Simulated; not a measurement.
# Hg2Ti2O6, PBEsol: a self-consistent calculation at fixed positions

Program: an electronic-structure code (development build), plane waves with its own PAW datasets. The cell is a known structure type with other elements put in, at an estimated volume. It was generated, and needn't be a real material.

## Input

Lengths are in Å, energies in eV and positions fractional. Keys for the starting density, mixing and convergence are left out.

```yaml
crystal:
  lattice:
    - [3.83800504, 0.0, 3.96912893]
    - [0.0, 3.83800504, 0.0]
    - [3.83800504, 0.0, -3.96912893]
  atoms:
    - { symbol: Hg, position: [0.0, 0.0, 0.0] }
    - { symbol: Hg, position: [0.5, 0.0, 0.5] }
    - { symbol: Ti, position: [0.0142, 0.5, 0.4858] }
    - { symbol: Ti, position: [0.5142, 0.5, 0.9858] }
    - { symbol: O, position: [0.292, 0.5, 0.208] }
    - { symbol: O, position: [0.792, 0.5, 0.708] }
    - { symbol: O, position: [0.041, 0.0, 0.459] }
    - { symbol: O, position: [0.541, 0.0, 0.959] }
    - { symbol: O, position: [0.291, 0.5, 0.709] }
    - { symbol: O, position: [0.791, 0.5, 0.209] }
kpoints:
  mp_grid: { grid: [3, 5, 3], shift: [0.5, 0.5, 0.5] }
magnetization:
  spin_polarized: false
scf:
  occupations: { method: fermi_dirac }
hamiltonian:
  pseudopotentials: { kind: paw }
  xc: pbesol
basis:
  ecutwfc: 420
```

## Result

- Free energy: -35651.4978 eV per cell, -3565.1498 eV per atom (its zero depends on the PAW datasets)
- Energy extrapolated to zero smearing: -35651.4745 eV per cell
- Valence electrons: 100
- k-points at the start of the run: 12
- Spin: not polarised

Electrons near each atom are the smooth valence density's integral over a sphere (radii in Å: Hg 1.40, Ti 1.40, O 0.95). The spheres may overlap, only waves up to 11 Å⁻¹ are summed, and the values aren't ionic charges.

| Atom | Electrons |
|---|---|
| Hg 1 | 18.26 |
| Hg 2 | 18.26 |
| Ti 3 | 12.37 |
| Ti 4 | 12.37 |
| O 5 | 5.67 |
| O 6 | 5.67 |
| O 7 | 5.67 |
| O 8 | 5.67 |
| O 9 | 5.67 |
| O 10 | 5.67 |

Long-wave Fourier components of the smooth valence density, as its integral over the cell times exp(-iG·r), in electrons:

| h k l | d, Å | Re | Im |
|---|---|---|---|
| 1 0 -1 | 3.969 | 3.94 | 7.97 |
| 0 1 0 | 3.838 | 2.36 | 0.00 |
| 1 0 1 | 3.838 | 2.36 | 0.00 |
| 0 0 2 | 2.759 | 29.1 | -1.94 |
| 1 1 -1 | 2.759 | 29.1 | 1.94 |
| 1 -1 -1 | 2.759 | 29.1 | 1.94 |
| 2 0 0 | 2.759 | 29.1 | 1.94 |
| 1 1 1 | 2.714 | 27.6 | 0.00 |
| 1 -1 1 | 2.714 | 27.6 | 0.00 |
| 0 1 2 | 2.240 | 25.7 | 8.41 |
| 0 1 -2 | 2.240 | 25.7 | -8.41 |
| 2 1 0 | 2.240 | 25.7 | -8.41 |
| 2 -1 0 | 2.240 | 25.7 | -8.41 |
| 2 0 -2 | 1.985 | 33.4 | -18.7 |

This state isn't known to be the ground state.
